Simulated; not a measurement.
# NiV2Se4, PBE +U: a self-consistent calculation at fixed positions

Program: an electronic-structure code (development build), plane waves with its own PAW datasets. The cell matches entry 1008112 of the Crystallography Open Database, at 1.026 times its volume per atom.

## Input

Lengths are in Å, energies in eV and positions fractional. Keys for the starting density, mixing and convergence are left out.

```yaml
crystal:
  lattice:
    - [0.0, 3.466618, 0.0]
    - [3.097464, -1.733309, 0.0]
    - [0.304945, 0.0, -11.645538]
  atoms:
    - { symbol: Ni, position: [0.0, 0.0, 0.0], spin: 2.0 }
    - { symbol: V, position: [0.9543, 0.9086, 0.7408], spin: 2.0 }
    - { symbol: V, position: [0.0457, 0.0914, 0.2592], spin: 2.0 }
    - { symbol: Se, position: [0.3355, 0.671, 0.6375] }
    - { symbol: Se, position: [0.6645, 0.329, 0.3625] }
    - { symbol: Se, position: [0.338, 0.676, 0.1108] }
    - { symbol: Se, position: [0.662, 0.324, 0.8892] }
kpoints:
  mp_grid: { grid: [6, 6, 2], shift: [0.0, 0.5, 0.5] }
magnetization:
  spin_polarized: true
  magnetic_field: -285.93
scf:
  occupations: { method: cold, width: 0.0363 }
hamiltonian:
  pseudopotentials: { kind: paw }
  xc: pbe
  hubbard:
    projectors: all-electron-ortho-atomic
    sites:
      - { species: Ni, l: d, u_eff: 6.87 }
      - { species: V, l: d, u_eff: 6.3 }
basis:
  ecutwfc: 420
```

## Result

- Free energy: -33531.4713 eV per cell, -4790.2102 eV per atom (its zero depends on the PAW datasets)
- Energy extrapolated to zero smearing: -33531.4713 eV per cell
- Valence electrons: 108
- k-points at the start of the run: 21
- Spin: collinear
- Total spin moment of the cell: about -6.0 μB

Electrons near each atom are the smooth valence density's integral over a sphere (radii in Å: Ni 1.38, V 1.40, Se 1.40). The spheres may overlap, only waves up to 11 Å⁻¹ are summed, and the values aren't ionic charges. The spin moments are the program's own, from other spheres that don't overlap.

| Atom | Electrons | Spin moment, μB |
|---|---|---|
| Ni 1 | 17.87 | -1.34 |
| V 2 | 12.43 | -1.98 |
| V 3 | 12.43 | -1.98 |
| Se 4 | 15.40 | 0.14 |
| Se 5 | 15.40 | 0.14 |
| Se 6 | 15.40 | -0.06 |
| Se 7 | 15.40 | -0.06 |

Long-wave Fourier components of the smooth valence density, as its integral over the cell times exp(-iG·r), in electrons:

| h k l | d, Å | Re | Im |
|---|---|---|---|
| 0 0 1 | 11.646 | 19.7 | 0.00 |
| 0 0 2 | 5.823 | -5.23 | 0.00 |
| 0 0 3 | 3.882 | 27.4 | 0.00 |
| 0 1 0 | 3.096 | 7.37 | 0.00 |
| 1 0 0 | 3.025 | 6.77 | 0.00 |
| 1 -1 0 | 3.025 | 6.77 | 0.00 |
| 0 1 1 | 3.012 | 0.74 | 0.00 |
| 0 1 -1 | 2.973 | 23.1 | 0.00 |
| 1 0 1 | 2.937 | 8.75 | 0.00 |
| 1 -1 -1 | 2.937 | 8.75 | 0.00 |
| 1 0 -1 | 2.919 | 13.2 | 0.00 |
| 1 -1 1 | 2.919 | 13.2 | 0.00 |
| 0 0 4 | 2.911 | -11.1 | 0.00 |
| 0 1 2 | 2.764 | 37.0 | 0.00 |

This state isn't known to be the ground state.
